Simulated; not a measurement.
# BaAs, r2SCAN: a self-consistent calculation at fixed positions

Program: an electronic-structure code (development build), plane waves with its own PAW datasets. The cell is a known structure type with other elements put in, at an estimated volume. It was generated, and needn't be a real material.

## Input

Lengths are in Å, energies in eV and positions fractional. Keys for the starting density, mixing and convergence are left out.

```yaml
crystal:
  lattice:
    - [0.0, 3.119026, 3.119026]
    - [3.119026, 0.0, 3.119026]
    - [3.119026, 3.119026, 0.0]
  atoms:
    - { symbol: Ba, position: [0.0, 0.0, 0.0] }
    - { symbol: As, position: [0.5, 0.5, 0.5] }
kpoints:
  mp_grid: { grid: [5, 5, 5], shift: [0.0, 0.0, 0.0] }
magnetization:
  spin_polarized: false
scf:
  occupations: { method: fermi_dirac, width: 0.1253 }
  lower_state_search: "off"
hamiltonian:
  pseudopotentials: { kind: paw }
  xc: r2scan
basis:
  ecutwfc: 500
```

## Result

- Free energy: -10830.5371 eV per cell, -5415.2686 eV per atom (its zero depends on the PAW datasets)
- Energy extrapolated to zero smearing: -10830.4614 eV per cell
- Valence electrons: 25
- k-points at the start of the run: 10
- Spin: not polarised

Electrons near each atom are the smooth valence density's integral over a sphere (radii in Å: Ba 1.40, As 1.40). The spheres may overlap, only waves up to 11 Å⁻¹ are summed, and the values aren't ionic charges.

| Atom | Electrons |
|---|---|
| Ba 1 | 7.47 |
| As 2 | 14.10 |

Long-wave Fourier components of the smooth valence density, as its integral over the cell times exp(-iG·r), in electrons:

| h k l | d, Å | Re | Im |
|---|---|---|---|
| 0 1 0 | 3.602 | -6.71 | 0.00 |
| 1 0 0 | 3.602 | -6.71 | 0.00 |
| 0 0 1 | 3.602 | -6.71 | 0.00 |
| 1 1 1 | 3.602 | -6.71 | 0.00 |
| 0 1 1 | 3.119 | 14.1 | 0.00 |
| 1 0 1 | 3.119 | 14.1 | 0.00 |
| 1 1 0 | 3.119 | 14.1 | 0.00 |
| 0 1 -1 | 2.205 | 9.31 | 0.00 |
| 1 0 -1 | 2.205 | 9.31 | 0.00 |
| 1 1 2 | 2.205 | 9.31 | 0.00 |
| 1 2 1 | 2.205 | 9.31 | 0.00 |
| 1 -1 0 | 2.205 | 9.31 | 0.00 |
| 2 1 1 | 2.205 | 9.31 | 0.00 |
| 0 2 1 | 1.881 | -5.99 | 0.00 |

This state isn't known to be the ground state.
